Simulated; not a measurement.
# W3Al6, PBE with spin-orbit coupling: a self-consistent calculation at fixed positions

Program: an electronic-structure code (development build), plane waves with its own PAW datasets. The cell matches entry 1528542 of the Crystallography Open Database, at 0.976 times its volume per atom.

## Input

Lengths are in Å, energies in eV and positions fractional. Keys for the starting density, mixing and convergence are left out.

```yaml
crystal:
  lattice:
    - [4.70462, 0.0, 0.0]
    - [-2.35231, 4.074325, 0.0]
    - [0.0, 0.0, 6.553353]
  atoms:
    - { symbol: W, position: [0.5, 0.5, 0.1667] }
    - { symbol: W, position: [0.0, 0.5, 0.83337] }
    - { symbol: W, position: [0.5, 0.0, 0.50003] }
    - { symbol: Al, position: [0.8382, 0.1618, 0.1667] }
    - { symbol: Al, position: [0.6764, 0.8382, 0.83337] }
    - { symbol: Al, position: [0.8382, 0.6764, 0.50003] }
    - { symbol: Al, position: [0.1618, 0.8382, 0.1667] }
    - { symbol: Al, position: [0.3236, 0.1618, 0.83337] }
    - { symbol: Al, position: [0.1618, 0.3236, 0.50003] }
kpoints:
  mp_grid: { grid: [5, 5, 3], shift: [0.0, 0.0, 0.5] }
magnetization:
  noncollinear: true
  spin_orbit: true
scf:
  occupations: { method: fermi_dirac }
hamiltonian:
  pseudopotentials: { kind: paw_fr }
  xc: pbe
basis:
  ecutwfc: 420
```

## Result

- Free energy: -34452.8450 eV per cell, -3828.0939 eV per atom (its zero depends on the PAW datasets)
- Energy extrapolated to zero smearing: -34452.7496 eV per cell
- Valence electrons: 60
- k-points at the start of the run: 10
- Spin: spinor wavefunctions, with every site's spin moment under 0.01 μB

Electrons near each atom are the smooth valence density's integral over a sphere (radii in Å: W 1.40, Al 1.40). The spheres may overlap, only waves up to 11 Å⁻¹ are summed, and the values aren't ionic charges.

| Atom | Electrons |
|---|---|
| W 1 | 12.67 |
| W 2 | 12.67 |
| W 3 | 12.67 |
| Al 4 | 2.75 |
| Al 5 | 2.75 |
| Al 6 | 2.75 |
| Al 7 | 2.75 |
| Al 8 | 2.75 |
| Al 9 | 2.75 |

Long-wave Fourier components of the smooth valence density, as its integral over the cell times exp(-iG·r), in electrons:

| h k l | d, Å | Re | Im |
|---|---|---|---|
| 1 0 0 | 4.074 | -8.19 | 0.00 |
| 1 -1 0 | 4.074 | -8.19 | 0.00 |
| 0 1 0 | 4.074 | -8.19 | 0.00 |
| 1 0 1 | 3.460 | 7.68 | 13.3 |
| 1 0 -1 | 3.460 | 7.68 | -13.3 |
| 1 -1 1 | 3.460 | 7.67 | -13.3 |
| 1 -1 -1 | 3.460 | 7.67 | 13.3 |
| 0 1 1 | 3.460 | -15.3 | 0.00 |
| 0 1 -1 | 3.460 | -15.3 | 0.00 |
| 1 0 2 | 2.553 | -5.73 | 9.93 |
| 1 0 -2 | 2.553 | -5.73 | -9.93 |
| 1 -1 2 | 2.553 | -5.74 | -9.92 |
| 1 -1 -2 | 2.553 | -5.74 | 9.92 |
| 0 1 2 | 2.553 | 11.5 | 0.00 |

This state isn't known to be the ground state.
